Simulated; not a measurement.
# O, PBEsol: a self-consistent calculation at fixed positions

Program: an electronic-structure code (development build), plane waves with its own PAW datasets. The system is an isolated atom, molecule or cluster in a periodic box.

## Input

Lengths are in Å, energies in eV and positions fractional. Keys for the starting density, mixing and convergence are left out.

```yaml
crystal:
  lattice:
    - [10.433482, 0.0, 0.0]
    - [0.0, 10.272014, 0.0]
    - [0.0, 0.0, 9.242059]
  atoms:
    - { symbol: O, position: [0.79974, 0.065929, 0.548644] }
kpoints:
  mp_grid: { grid: [1, 1, 1], shift: [0.0, 0.0, 0.0] }
magnetization:
  spin_polarized: false
scf:
  occupations: { method: cold, width: 0.0965 }
  lower_state_search: "off"
hamiltonian:
  pseudopotentials: { kind: paw }
  xc: pbesol
basis:
  ecutwfc: 420
```

## Result

- Free energy: -553.1373 eV per cell, -553.1373 eV per atom (its zero depends on the PAW datasets)
- Energy extrapolated to zero smearing: -553.1137 eV per cell
- Valence electrons: 6
- k-points at the start of the run: 1
- Spin: not polarised

Electrons near each atom are the smooth valence density's integral over a sphere (radii in Å: O 0.95). The spheres may overlap, only waves up to 11 Å⁻¹ are summed, and the values aren't ionic charges.

| Atom | Electrons |
|---|---|
| O 1 | 5.00 |

Long-wave Fourier components of the smooth valence density, as its integral over the cell times exp(-iG·r), in electrons:

| h k l | d, Å | Re | Im |
|---|---|---|---|
| 1 0 0 | 10.434 | 1.79 | 5.52 |
| 0 1 0 | 10.272 | 5.31 | -2.33 |
| 0 0 1 | 9.242 | -5.49 | 1.73 |
| 1 1 0 | 7.320 | 3.73 | 4.20 |
| 1 -1 0 | 7.320 | -0.57 | 5.59 |
| 1 0 1 | 6.918 | -3.23 | -4.54 |
| 1 0 -1 | 6.918 | -0.04 | -5.57 |
| 0 1 1 | 6.870 | -4.19 | 3.67 |
| 0 1 -1 | 6.870 | -5.53 | 0.60 |
| 1 1 1 | 5.738 | -4.63 | -2.77 |
| 1 1 -1 | 5.738 | -2.21 | -4.92 |
| 1 -1 1 | 5.738 | -1.09 | -5.28 |
| 1 -1 -1 | 5.738 | 2.14 | -4.95 |
| 2 0 0 | 5.217 | -4.28 | 3.09 |

This state isn't known to be the ground state.
